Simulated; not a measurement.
# Pd2SnZr, PBE: a self-consistent calculation at fixed positions

Program: an electronic-structure code (development build), plane waves with its own PAW datasets. The cell is a known structure type with other elements put in, then strained and with its atoms displaced. It was generated, and needn't be a real material.

## Input

Lengths are in Å, energies in eV and positions fractional. Keys for the starting density, mixing and convergence are left out.

```yaml
crystal:
  lattice:
    - [-0.027645, 3.201335, 3.171972]
    - [3.263421, -0.038431, 3.182759]
    - [3.328181, 3.276881, -0.103191]
  atoms:
    - { symbol: Pd, position: [0.51624, 0.498879, 0.512309] }
    - { symbol: Sn, position: [0.708398, 0.79763, 0.74119] }
    - { symbol: Zr, position: [0.303603, 0.218077, 0.285237] }
    - { symbol: Pd, position: [0.967476, 0.023196, 0.022424] }
kpoints:
  mp_grid: { grid: [5, 5, 5], shift: [0.5, 0.5, 0.5] }
magnetization:
  spin_polarized: false
scf:
  occupations: { method: fermi_dirac }
  lower_state_search: "off"
hamiltonian:
  pseudopotentials: { kind: paw }
  xc: pbe
basis:
  ecutwfc: 420
```

## Result

- Free energy: -24155.8160 eV per cell, -6038.9540 eV per atom (its zero depends on the PAW datasets)
- Energy extrapolated to zero smearing: -24155.7879 eV per cell
- Valence electrons: 62
- k-points at the start of the run: 63
- Spin: not polarised

Electrons near each atom are the smooth valence density's integral over a sphere (radii in Å: Pd 1.40, Sn 1.40, Zr 1.40). The spheres may overlap, only waves up to 11 Å⁻¹ are summed, and the values aren't ionic charges.

| Atom | Electrons |
|---|---|
| Pd 1 | 17.52 |
| Sn 2 | 12.48 |
| Zr 3 | 10.19 |
| Pd 4 | 17.52 |

Long-wave Fourier components of the smooth valence density, as the integral over the cell of the density times exp(-iG·r), in electrons:

| h k l | d, Å | Re | Im |
|---|---|---|---|
| 0 0 1 | 3.864 | -2.32 | 1.55 |
| 0 1 0 | 3.764 | 4.20 | -0.09 |
| 1 0 0 | 3.746 | -5.17 | 6.49 |
| 1 1 1 | 3.704 | 2.90 | -1.53 |
| 0 1 1 | 3.308 | 9.39 | -2.18 |
| 1 0 1 | 3.257 | 10.9 | -0.68 |
| 1 1 0 | 3.227 | 9.59 | 0.77 |
| 1 0 -1 | 2.343 | 28.1 | 3.70 |
| 1 1 2 | 2.333 | 27.4 | -6.06 |
| 0 1 -1 | 2.333 | 27.8 | 0.24 |
| 1 -1 0 | 2.309 | 26.1 | 3.35 |
| 1 2 1 | 2.278 | 27.2 | -5.77 |
| 2 1 1 | 2.253 | 25.8 | -2.09 |
| 0 1 2 | 2.016 | -0.82 | -4.08 |

This state isn't known to be the ground state.
